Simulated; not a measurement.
# Pt3IrPr, PBE +U: a self-consistent calculation at fixed positions

Program: an electronic-structure code (development build), plane waves with its own PAW datasets. The cell is a known structure type with other elements put in, at an estimated volume. It was generated, and needn't be a real material.

## Input

Lengths are in Å, energies in eV and positions fractional. Keys for the starting density, mixing and convergence are left out.

```yaml
crystal:
  lattice:
    - [4.079472, 0.0, 0.0]
    - [0.0, 4.079472, 0.0]
    - [0.0, 0.0, 5.170713]
  atoms:
    - { symbol: Pt, position: [0.5, 0.5, 0.1201] }
    - { symbol: Ir, position: [0.5, 0.5, 0.68] }
    - { symbol: Pt, position: [0.0, 0.5, 0.5209] }
    - { symbol: Pt, position: [0.5, 0.0, 0.5209] }
    - { symbol: Pr, position: [0.0, 0.0, 0.0] }
kpoints:
  mp_grid: { grid: [5, 5, 4], shift: [0.5, 0.5, 0.0] }
magnetization:
  spin_polarized: false
scf:
  occupations: { method: fermi_dirac }
hamiltonian:
  pseudopotentials: { kind: paw }
  xc: pbe
  hubbard:
    projectors: all-electron-ortho-atomic
    sites: [{ species: Ir, l: d, u_eff: 1.4 }]
basis:
  ecutwfc: 420
```

## Result

- Free energy: -56434.2052 eV per cell, -11286.8410 eV per atom (its zero depends on the PAW datasets)
- Energy extrapolated to zero smearing: -56433.9578 eV per cell
- Valence electrons: 84
- k-points at the start of the run: 18
- Spin: not polarised

Electrons near each atom are the smooth valence density's integral over a sphere (radii in Å: Pt 1.40, Ir 1.40, Pr 1.40). The spheres may overlap, only waves up to 11 Å⁻¹ are summed, and the values aren't ionic charges.

| Atom | Electrons |
|---|---|
| Pt 1 | 17.37 |
| Ir 2 | 17.75 |
| Pt 3 | 17.76 |
| Pt 4 | 17.76 |
| Pr 5 | 10.47 |

Eigenvalues of the Hubbard occupation matrices (for one spin):

- Ir 2 5d: 0.75 0.76 0.80 0.80 0.83

Long-wave Fourier components of the smooth valence density, as its integral over the cell times exp(-iG·r), in electrons:

| h k l | d, Å | Re | Im |
|---|---|---|---|
| 0 0 1 | 5.171 | -15.3 | 6.35 |
| 0 1 0 | 4.080 | -18.1 | 0.00 |
| 1 0 0 | 4.080 | -18.1 | 0.00 |
| 0 1 1 | 3.203 | 2.13 | -1.69 |
| 0 1 -1 | 3.203 | 2.13 | 1.69 |
| 1 0 1 | 3.203 | 2.13 | -1.69 |
| 1 0 -1 | 3.203 | 2.13 | 1.69 |
| 1 1 0 | 2.885 | 4.29 | 0.00 |
| 1 -1 0 | 2.885 | 4.29 | 0.00 |
| 0 0 2 | 2.585 | 17.5 | -20.7 |
| 1 1 1 | 2.519 | 25.0 | -1.11 |
| 1 1 -1 | 2.519 | 25.0 | 1.11 |
| 1 -1 1 | 2.519 | 25.0 | -1.11 |
| 1 -1 -1 | 2.519 | 25.0 | 1.11 |

This state isn't known to be the ground state.
